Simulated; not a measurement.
# KTl2S4Sb, r2SCAN0: a self-consistent calculation at fixed positions

Program: an electronic-structure code (development build), plane waves with its own PAW datasets. The cell is a known structure type with other elements put in, then strained and with its atoms displaced. It was generated, and needn't be a real material.

## Input

Lengths are in Å, energies in eV and positions fractional. Keys for the starting density, mixing and convergence are left out.

```yaml
crystal:
  lattice:
    - [-3.589859, 3.694758, 4.32748]
    - [3.544536, -3.739292, 4.326837]
    - [3.430168, 3.579601, -4.363823]
  atoms:
    - { symbol: K, position: [0.973561, 0.014341, 0.019107] }
    - { symbol: Tl, position: [0.761791, 0.261495, 0.524773] }
    - { symbol: Tl, position: [0.211236, 0.752071, 0.496628] }
    - { symbol: S, position: [0.841664, 0.395544, 0.944655] }
    - { symbol: S, position: [0.536819, 0.525097, 0.387518] }
    - { symbol: S, position: [0.463299, 0.849852, 0.958874] }
    - { symbol: S, position: [0.156228, 0.106428, 0.571734] }
    - { symbol: Sb, position: [0.520894, 0.541631, 0.994092] }
kpoints:
  mp_grid: { grid: [2, 2, 2], shift: [0, 0, 0] }
magnetization:
  spin_polarized: false
scf:
  occupations: { method: fermi_dirac }
hamiltonian:
  pseudopotentials: { kind: paw }
  xc: r2scan0
basis:
  ecutwfc: 500
```

## Result

The hybrid ran on the mesh above. Its free energy and density were then corrected to a 3×4×4 mesh, by adding the change that an r2SCAN run showed between the two meshes.

- Free energy: -34576.2191 eV per cell, -4322.0274 eV per atom (its zero depends on the PAW datasets)
- Valence electrons: 74
- k-points at the start of the run: 8
- Spin: not polarised

Electrons near each atom are the smooth valence density's integral over a sphere (radii in Å: K 1.40, Tl 1.40, S 1.32, Sb 1.40). The spheres may overlap, only waves up to 11 Å⁻¹ are summed, and the values aren't ionic charges.

| Atom | Electrons |
|---|---|
| K 1 | 7.84 |
| Tl 2 | 11.38 |
| Tl 3 | 11.39 |
| S 4 | 5.45 |
| S 5 | 5.24 |
| S 6 | 5.48 |
| S 7 | 5.37 |
| Sb 8 | 13.07 |

Long-wave Fourier components of the smooth valence density, as its integral over the cell times exp(-iG·r), in electrons:

| h k l | d, Å | Re | Im |
|---|---|---|---|
| 0 1 -1 | 5.595 | -8.15 | 2.68 |
| 1 0 0 | 5.537 | -5.85 | 3.16 |
| 1 0 -1 | 5.457 | -8.82 | 5.41 |
| 0 1 0 | 5.399 | -7.25 | 1.21 |
| 1 -1 0 | 5.147 | 0.03 | 0.55 |
| 0 0 1 | 4.921 | -0.05 | 2.56 |
| 1 1 -1 | 4.327 | -8.90 | -5.05 |
| 1 -1 1 | 3.634 | 20.5 | 3.09 |
| 1 -1 -1 | 3.485 | 19.8 | 10.7 |
| 2 0 -1 | 3.313 | 29.9 | 12.7 |
| 0 2 -1 | 3.311 | 26.7 | 5.14 |
| 1 1 -2 | 3.274 | 25.6 | -9.32 |
| 1 1 0 | 3.226 | 30.1 | -12.3 |
| 1 -2 1 | 3.074 | 1.02 | 2.95 |

This state isn't known to be the ground state.
